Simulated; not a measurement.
# O8Be5Sr2, r2SCAN: a self-consistent calculation at fixed positions

Program: an electronic-structure code (development build), plane waves with its own PAW datasets. The cell is a crystal's, with a point defect. It was generated, and needn't be a real material.

## Input

Lengths are in Å, energies in eV and positions fractional. Keys for the starting density, mixing and convergence are left out.

```yaml
crystal:
  lattice:
    - [4.695583, 0.058565, -0.011911]
    - [-2.297072, 3.958649, 0.010648]
    - [-0.023142, 0.010527, 8.89895]
  atoms:
    - { symbol: O, position: [0.657187, 0.327654, 0.248791] }
    - { symbol: O, position: [0.328521, 0.663669, 0.750031] }
    - { symbol: Be, position: [0.013373, 0.010112, 0.996696] }
    - { symbol: Be, position: [0.997742, 0.990751, 0.503912] }
    - { symbol: O, position: [0.671985, 0.004072, 0.995218] }
    - { symbol: O, position: [0.328659, 0.327226, 0.497799] }
    - { symbol: O, position: [0.000997, 0.671971, 0.998859] }
    - { symbol: O, position: [0.663837, 0.00358, 0.501088] }
    - { symbol: O, position: [0.339866, 0.337807, 0.999611] }
    - { symbol: O, position: [0.001317, 0.65272, 0.506376] }
    - { symbol: Sr, position: [0.347291, 0.673339, 0.251688] }
    - { symbol: Sr, position: [0.671011, 0.344278, 0.754139] }
    - { symbol: Be, position: [0.327276, 0.66114, 0.563685] }
    - { symbol: Be, position: [0.3322, 0.666847, 0.928825] }
    - { symbol: Be, position: [0.673645, 0.322667, 0.427242] }
kpoints:
  mp_grid: { grid: [5, 5, 2], shift: [0.5, 0.0, 0.0] }
magnetization:
  spin_polarized: false
scf:
  occupations: { method: fermi_dirac }
  lower_state_search: "off"
hamiltonian:
  pseudopotentials: { kind: paw }
  xc: r2scan
basis:
  ecutwfc: 500
```

## Result

- Free energy: -12142.0074 eV per cell, -809.4672 eV per atom (its zero depends on the PAW datasets)
- Energy extrapolated to zero smearing: -12141.8457 eV per cell
- Valence electrons: 78
- k-points at the start of the run: 26
- Spin: not polarised

Electrons near each atom are the smooth valence density's integral over a sphere (radii in Å: O 0.95, Be 1.31, Sr 1.40). The spheres may overlap, only waves up to 11 Å⁻¹ are summed, and the values aren't ionic charges.

| Atom | Electrons |
|---|---|
| O 1 | 5.60 |
| O 2 | 5.78 |
| Be 3 | 4.69 |
| Be 4 | 4.41 |
| O 5 | 5.66 |
| O 6 | 5.88 |
| O 7 | 5.70 |
| O 8 | 5.91 |
| O 9 | 5.72 |
| O 10 | 5.92 |
| Sr 11 | 8.02 |
| Sr 12 | 8.04 |
| Be 13 | 4.49 |
| Be 14 | 4.33 |
| Be 15 | 4.46 |

Long-wave Fourier components of the smooth valence density, as its integral over the cell times exp(-iG·r), in electrons:

| h k l | d, Å | Re | Im |
|---|---|---|---|
| 0 0 1 | 8.899 | -1.29 | 1.12 |
| 0 0 2 | 4.449 | 12.4 | 1.32 |
| 1 0 0 | 4.091 | -11.6 | -0.74 |
| 1 -1 0 | 4.002 | -11.2 | 0.64 |
| 0 1 0 | 3.987 | -11.4 | 0.46 |
| 1 0 -1 | 3.721 | 0.56 | -1.16 |
| 1 0 1 | 3.712 | -0.15 | 0.87 |
| 1 -1 -1 | 3.657 | 0.66 | 0.65 |
| 1 -1 1 | 3.642 | 1.60 | -0.50 |
| 0 1 1 | 3.642 | 0.31 | -0.09 |
| 0 1 -1 | 3.635 | 0.67 | 1.64 |
| 1 0 -2 | 3.016 | 10.8 | 0.41 |
| 1 0 2 | 3.006 | 9.84 | -1.24 |
| 1 -1 -2 | 2.984 | 9.11 | 0.46 |

This state isn't known to be the ground state.
